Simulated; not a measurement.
# CuO2CaBr2, PBE +U: a self-consistent calculation at fixed positions

Program: an electronic-structure code (development build), plane waves with its own PAW datasets. The cell is a crystal's, with a point defect. It was generated, and needn't be a real material.

## Input

Lengths are in Å, energies in eV and positions fractional. Keys for the starting density, mixing and convergence are left out.

```yaml
crystal:
  lattice:
    - [-0.001647, 3.895258, 0.001515]
    - [3.89232, -0.001647, 0.00203]
    - [1.940815, 1.943431, -8.669976]
  atoms:
    - { symbol: Cu, position: [0.97879, 0.006837, 0.016232] }
    - { symbol: O, position: [0.441439, 0.007742, 0.997998] }
    - { symbol: O, position: [0.968619, 0.505238, 0.014605] }
    - { symbol: Ca, position: [0.386435, 0.414603, 0.203568] }
    - { symbol: Br, position: [0.213999, 0.145549, 0.670235] }
    - { symbol: Br, position: [0.78777, 0.790076, 0.355326] }
kpoints:
  mp_grid: { grid: [5, 5, 2], shift: [0.0, 0.5, 0.0] }
magnetization:
  spin_polarized: true
scf:
  occupations: { method: fermi_dirac }
hamiltonian:
  pseudopotentials: { kind: paw }
  xc: pbe
  hubbard:
    projectors: all-electron-ortho-atomic
    sites:
      - { species: Cu, l: d, u_eff: 2.76 }
      - { species: O, l: p, u_eff: 6.06 }
basis:
  ecutwfc: 420
```

## Result

- Free energy: -15138.6392 eV per cell, -2523.1065 eV per atom (its zero depends on the PAW datasets)
- Energy extrapolated to zero smearing: -15138.5871 eV per cell
- Valence electrons: 55
- k-points at the start of the run: 26
- Spin: collinear
- Total spin moment of the cell: about 2.7 μB

Electrons near each atom are the smooth valence density's integral over a sphere (radii in Å: Cu 1.40, O 0.95, Ca 1.40, Br 1.40). The spheres may overlap, only waves up to 11 Å⁻¹ are summed, and the values aren't ionic charges. The spin moments are the program's own, from other spheres that don't overlap.

| Atom | Electrons | Spin moment, μB |
|---|---|---|
| Cu 1 | 19.14 | 0.62 |
| O 2 | 5.49 | 0.81 |
| O 3 | 5.68 | 0.20 |
| Ca 4 | 8.40 | 0.00 |
| Br 5 | 5.75 | 0.68 |
| Br 6 | 6.09 | 0.03 |

Long-wave Fourier components of the smooth valence density, as its integral over the cell times exp(-iG·r), in electrons:

| h k l | d, Å | Re | Im |
|---|---|---|---|
| 0 0 1 | 8.672 | 25.5 | -10.3 |
| 0 0 2 | 4.336 | 16.9 | -7.46 |
| 1 0 0 | 3.801 | 12.9 | -2.83 |
| 1 0 1 | 3.800 | 16.2 | 2.15 |
| 0 1 0 | 3.799 | 13.2 | -3.29 |
| 0 1 1 | 3.797 | 14.6 | 3.08 |
| 1 0 -1 | 3.232 | 11.1 | -2.55 |
| 0 1 -1 | 3.230 | 9.84 | -7.18 |
| 1 0 2 | 3.229 | 10.7 | 3.84 |
| 0 1 2 | 3.227 | 10.5 | 2.26 |
| 0 0 3 | 2.891 | 22.6 | -2.99 |
| 1 -1 0 | 2.755 | 15.2 | -0.29 |
| 1 1 1 | 2.752 | 15.2 | -1.48 |
| 1 -1 1 | 2.625 | 6.57 | -5.33 |

This state isn't known to be the ground state.
